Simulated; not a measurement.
# Ir8Pr3H6, PBE: a self-consistent calculation at fixed positions

Program: an electronic-structure code (development build), plane waves with its own PAW datasets. The cell is a stack of two films. It was generated, and needn't be a real material.

## Input

Lengths are in Å, energies in eV and positions fractional. Keys for the starting density, mixing and convergence are left out.

```yaml
crystal:
  lattice:
    - [3.269472, -0.086209, -0.029905]
    - [1.560077, 2.890974, -0.102444]
    - [-0.235087, -0.794193, 27.025355]
  atoms:
    - { symbol: Ir, position: [0.023948, 0.235654, 0.028762] }
    - { symbol: Ir, position: [0.384717, 0.559587, 0.086858] }
    - { symbol: Ir, position: [0.712756, 0.919075, 0.148257] }
    - { symbol: Ir, position: [0.055932, 0.258932, 0.207187] }
    - { symbol: Ir, position: [0.40152, 0.588699, 0.265034] }
    - { symbol: Ir, position: [0.712536, 0.90233, 0.319401] }
    - { symbol: Ir, position: [0.055345, 0.228244, 0.379863] }
    - { symbol: Ir, position: [0.371539, 0.594252, 0.434196] }
    - { symbol: Pr, position: [0.46841, 0.970791, 0.565358] }
    - { symbol: Pr, position: [0.83935, 0.296761, 0.729137] }
    - { symbol: Pr, position: [0.153966, 0.65841, 0.898389] }
    - { symbol: H, position: [0.820692, 0.303772, 0.607038] }
    - { symbol: H, position: [0.149069, 0.638008, 0.77542] }
    - { symbol: H, position: [0.478182, 0.997303, 0.943768] }
    - { symbol: H, position: [0.138844, 0.646761, 0.520785] }
    - { symbol: H, position: [0.504102, 0.990395, 0.690387] }
    - { symbol: H, position: [0.821642, 0.321869, 0.857864] }
kpoints:
  mp_grid: { grid: [6, 6, 1], shift: [0.5, 0.0, 0.0] }
magnetization:
  spin_polarized: false
scf:
  occupations: { method: fermi_dirac }
  lower_state_search: "off"
hamiltonian:
  pseudopotentials: { kind: paw }
  xc: pbe
basis:
  ecutwfc: 420
```

## Result

- Free energy: -116369.8765 eV per cell, -6845.2869 eV per atom (its zero depends on the PAW datasets)
- Energy extrapolated to zero smearing: -116369.1492 eV per cell
- Valence electrons: 181
- k-points at the start of the run: 18
- Spin: not polarised

Electrons near each atom are the smooth valence density's integral over a sphere (radii in Å: Ir 1.40, Pr 1.40, H 0.66). The spheres may overlap, only waves up to 11 Å⁻¹ are summed, and the values aren't ionic charges.

| Atom | Electrons |
|---|---|
| Ir 1 | 15.90 |
| Ir 2 | 16.31 |
| Ir 3 | 16.33 |
| Ir 4 | 16.46 |
| Ir 5 | 16.68 |
| Ir 6 | 16.61 |
| Ir 7 | 16.49 |
| Ir 8 | 16.05 |
| Pr 9 | 10.57 |
| Pr 10 | 10.58 |
| Pr 11 | 10.57 |
| H 12 | 0.69 |
| H 13 | 0.67 |
| H 14 | 0.65 |
| H 15 | 0.66 |
| H 16 | 0.71 |
| H 17 | 0.69 |

Long-wave Fourier components of the smooth valence density, as its integral over the cell times exp(-iG·r), in electrons:

| h k l | d, Å | Re | Im |
|---|---|---|---|
| 0 0 1 | 26.986 | 5.56 | -62.8 |
| 0 0 2 | 13.493 | -10.4 | -0.79 |
| 0 0 3 | 8.995 | 7.17 | -14.0 |
| 0 0 4 | 6.746 | -7.92 | -3.62 |
| 0 0 5 | 5.397 | -2.54 | 2.01 |
| 0 0 6 | 4.498 | -28.1 | -22.7 |
| 0 0 7 | 3.855 | 19.0 | -15.1 |
| 0 0 8 | 3.373 | -7.31 | -9.16 |
| 0 0 9 | 2.998 | 5.48 | -3.29 |
| 0 1 -1 | 2.929 | -6.86 | -4.46 |
| 0 1 0 | 2.927 | -6.48 | -4.37 |
| 1 0 0 | 2.918 | 2.15 | -9.02 |
| 1 0 1 | 2.905 | 8.36 | 4.24 |
| 1 0 -1 | 2.897 | 14.4 | -3.58 |

This state isn't known to be the ground state.
